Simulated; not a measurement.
# La3Mg3Tl3, a composed functional: a self-consistent calculation at fixed positions

Program: an electronic-structure code (development build), plane waves with its own PAW datasets. The cell is a slab in vacuum. It was generated, and needn't be a real material.

## Input

Lengths are in Å, energies in eV and positions fractional. Keys for the starting density, mixing and convergence are left out.

```yaml
crystal:
  lattice:
    - [7.855645, 0.0, 0.0]
    - [0.051538, -4.802784, 0.0]
    - [0.0, 0.0, 22.21445787]
  atoms:
    - { symbol: La, position: [0.973374, 0.948151, 0.60819075] }
    - { symbol: La, position: [0.364937, 0.982915, 0.47706411] }
    - { symbol: La, position: [0.838824, 0.993062, 0.43621256] }
    - { symbol: Mg, position: [0.349515, 0.496896, 0.61736631] }
    - { symbol: Mg, position: [0.18642, 0.387917, 0.38263369] }
    - { symbol: Mg, position: [0.670405, 0.542444, 0.54217689] }
    - { symbol: Tl, position: [0.611439, 0.995158, 0.60226082] }
    - { symbol: Tl, position: [0.524995, 0.520688, 0.40194023] }
    - { symbol: Tl, position: [0.067967, 0.518159, 0.51248156] }
kpoints:
  mp_grid: { grid: [3, 4, 1], shift: [0.5, 0.5, 0.0] }
magnetization:
  spin_polarized: false
scf:
  occupations: { method: gaussian, width: 0.0365 }
  lower_state_search: "off"
hamiltonian:
  pseudopotentials: { kind: paw }
  xc: { exchange: pbe, correlation: pbe }
efield:
  axis: 3
  dipole_correction: true
  amplitude: 0.271
basis:
  ecutwfc: 420
```

## Result

- Free energy: -58852.2382 eV per cell, -6539.1376 eV per atom (its zero depends on the PAW datasets)
- Energy extrapolated to zero smearing: -58852.2359 eV per cell
- Valence electrons: 102
- k-points at the start of the run: 6
- Spin: not polarised

Electrons near each atom are the smooth valence density's integral over a sphere (radii in Å: La 1.40, Mg 1.40, Tl 1.40). The spheres may overlap, only waves up to 11 Å⁻¹ are summed, and the values aren't ionic charges.

| Atom | Electrons |
|---|---|
| La 1 | 8.23 |
| La 2 | 8.22 |
| La 3 | 8.13 |
| Mg 4 | 8.74 |
| Mg 5 | 8.84 |
| Mg 6 | 9.00 |
| Tl 7 | 11.49 |
| Tl 8 | 11.38 |
| Tl 9 | 11.43 |

Long-wave Fourier components of the smooth valence density, as the integral over the cell of the density times exp(-iG·r), in electrons:

| h k l | d, Å | Re | Im |
|---|---|---|---|
| 0 0 1 | 22.215 | -86.7 | 4.78 |
| 0 0 2 | 11.107 | 48.8 | -6.73 |
| 1 0 0 | 7.855 | -8.54 | -0.95 |
| 1 0 1 | 7.406 | 1.32 | -0.71 |
| 1 0 -1 | 7.406 | 11.1 | 0.37 |
| 0 0 3 | 7.405 | -7.07 | 5.04 |
| 1 0 2 | 6.413 | 7.45 | 3.09 |
| 1 0 -2 | 6.413 | -7.87 | 1.94 |
| 0 0 4 | 5.554 | -20.7 | -1.36 |
| 1 0 3 | 5.388 | -14.3 | -3.65 |
| 1 0 -3 | 5.388 | 0.73 | -3.91 |
| 0 1 0 | 4.803 | -12.1 | 2.67 |
| 0 1 1 | 4.694 | 5.55 | 4.56 |
| 0 1 -1 | 4.694 | 15.1 | -10.9 |

This state isn't known to be the ground state.
